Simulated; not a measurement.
# Ni2S8Lu4, PBE: a self-consistent calculation at fixed positions

Program: an electronic-structure code (development build), plane waves with its own PAW datasets. The cell is a known structure type with other elements put in, then strained and with its atoms displaced. It was generated, and needn't be a real material.

## Input

Lengths are in Å, energies in eV and positions fractional. Keys for the starting density, mixing and convergence are left out.

```yaml
crystal:
  lattice:
    - [0.003692, 5.305275, 5.280216]
    - [5.18255, 0.066395, 5.217513]
    - [5.218885, 5.278907, 0.03006]
  atoms:
    - { symbol: Ni, position: [0.002392, 0.991135, 0.004157] }
    - { symbol: Ni, position: [0.236833, 0.253671, 0.260126] }
    - { symbol: S, position: [0.380744, 0.368123, 0.381551] }
    - { symbol: S, position: [0.374958, 0.875263, 0.880426] }
    - { symbol: S, position: [0.383191, 0.385865, 0.87197] }
    - { symbol: S, position: [0.860725, 0.397633, 0.876769] }
    - { symbol: S, position: [0.878218, 0.364732, 0.379856] }
    - { symbol: S, position: [0.874966, 0.875668, 0.87533] }
    - { symbol: S, position: [0.36915, 0.878643, 0.367051] }
    - { symbol: S, position: [0.879425, 0.879684, 0.364861] }
    - { symbol: Lu, position: [0.618653, 0.626653, 0.633839] }
    - { symbol: Lu, position: [0.131373, 0.62807, 0.619867] }
    - { symbol: Lu, position: [0.620082, 0.633009, 0.124238] }
    - { symbol: Lu, position: [0.623762, 0.124912, 0.613172] }
kpoints:
  mp_grid: { grid: [3, 3, 3], shift: [0.0, 0.0, 0.5] }
magnetization:
  spin_polarized: false
scf:
  occupations: { method: fermi_dirac }
  lower_state_search: "off"
hamiltonian:
  pseudopotentials: { kind: paw }
  xc: pbe
basis:
  ecutwfc: 420
```

## Result

- Free energy: -77844.1560 eV per cell, -5560.2969 eV per atom (its zero depends on the PAW datasets)
- Energy extrapolated to zero smearing: -77843.9285 eV per cell
- Valence electrons: 184
- k-points at the start of the run: 14
- Spin: not polarised

Electrons near each atom are the smooth valence density's integral over a sphere (radii in Å: Ni 1.38, S 1.32, Lu 1.40). The spheres may overlap, only waves up to 11 Å⁻¹ are summed, and the values aren't ionic charges.

| Atom | Electrons |
|---|---|
| Ni 1 | 17.62 |
| Ni 2 | 17.64 |
| S 3 | 5.52 |
| S 4 | 5.52 |
| S 5 | 5.47 |
| S 6 | 5.50 |
| S 7 | 5.50 |
| S 8 | 5.47 |
| S 9 | 5.52 |
| S 10 | 5.52 |
| Lu 11 | 23.07 |
| Lu 12 | 23.05 |
| Lu 13 | 23.12 |
| Lu 14 | 23.09 |

Long-wave Fourier components of the smooth valence density, as its integral over the cell times exp(-iG·r), in electrons:

| h k l | d, Å | Re | Im |
|---|---|---|---|
| 1 1 1 | 6.077 | -14.1 | -16.0 |
| 1 0 0 | 6.072 | -15.7 | 13.2 |
| 0 0 1 | 6.032 | -16.3 | 13.5 |
| 0 1 0 | 5.976 | -14.1 | 17.2 |
| 1 0 1 | 5.258 | 0.03 | -0.93 |
| 1 1 0 | 5.233 | 2.17 | -0.36 |
| 0 1 1 | 5.199 | -2.35 | 1.90 |
| 2 1 1 | 3.743 | 29.4 | 4.53 |
| 1 1 2 | 3.711 | 29.2 | 3.86 |
| 1 0 -1 | 3.700 | 29.2 | 4.55 |
| 1 -1 0 | 3.683 | 29.2 | 2.34 |
| 0 1 -1 | 3.677 | 29.3 | 6.30 |
| 1 2 1 | 3.676 | 29.3 | -2.31 |
| 2 1 2 | 3.187 | 37.4 | -43.1 |

This state isn't known to be the ground state.
